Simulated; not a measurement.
# SrGaHSi, a composed functional: a self-consistent calculation at fixed positions

Program: an electronic-structure code (development build), plane waves with its own PAW datasets. The cell is disordered. It was generated, and needn't be a real material.

## Input

Lengths are in Å, energies in eV and positions fractional. Keys for the starting density, mixing and convergence are left out.

```yaml
crystal:
  lattice:
    - [4.344678, -0.404387, 0.178487]
    - [0.292198, 3.979562, -0.537364]
    - [-0.684221, -0.217958, 4.982024]
  atoms:
    - { symbol: Sr, position: [0.957081, 0.774179, 0.555779] }
    - { symbol: Ga, position: [0.638894, 0.360059, 0.938855] }
    - { symbol: H, position: [0.340749, 0.750722, 0.160848] }
    - { symbol: Si, position: [0.434193, 0.229667, 0.377259] }
kpoints:
  mp_grid: { grid: [4, 5, 4], shift: [0.5, 0.0, 0.0] }
magnetization:
  spin_polarized: false
scf:
  occupations: { method: cold, width: 0.0138 }
  lower_state_search: "off"
hamiltonian:
  pseudopotentials: { kind: paw }
  xc: { exchange: r2scan, correlation: pbe }
basis:
  ecutwfc: 500
```

## Result

- Free energy: -7998.5505 eV per cell, -1999.6376 eV per atom (its zero depends on the PAW datasets)
- Energy extrapolated to zero smearing: -7998.5505 eV per cell
- Valence electrons: 28
- k-points at the start of the run: 40
- Spin: not polarised

Electrons near each atom are the smooth valence density's integral over a sphere (radii in Å: Sr 1.40, Ga 1.40, H 0.66, Si 1.40). The spheres may overlap, only waves up to 11 Å⁻¹ are summed, and the values aren't ionic charges.

| Atom | Electrons |
|---|---|
| Sr 1 | 8.08 |
| Ga 2 | 11.80 |
| H 3 | 0.55 |
| Si 4 | 3.14 |

Long-wave Fourier components of the smooth valence density, as its integral over the cell times exp(-iG·r), in electrons:

| h k l | d, Å | Re | Im |
|---|---|---|---|
| 0 0 1 | 4.923 | 2.22 | 4.04 |
| 1 0 0 | 4.345 | -3.00 | 8.35 |
| 0 1 0 | 3.953 | -5.44 | -3.19 |
| 1 0 -1 | 3.427 | -5.54 | 5.00 |
| 0 1 -1 | 3.411 | -7.21 | -8.10 |
| 1 0 1 | 3.111 | -13.2 | 5.82 |
| 1 -1 0 | 2.988 | -0.12 | -13.7 |
| 1 1 0 | 2.864 | 8.36 | 4.71 |
| 0 1 1 | 2.834 | -4.93 | -11.2 |
| 1 1 -1 | 2.724 | 10.1 | -7.19 |
| 1 -1 1 | 2.644 | 0.91 | -3.46 |
| 1 -1 -1 | 2.473 | -7.17 | -4.13 |
| 0 0 2 | 2.462 | 8.30 | 3.20 |
| 0 1 -2 | 2.292 | -9.87 | 1.68 |

This state isn't known to be the ground state.
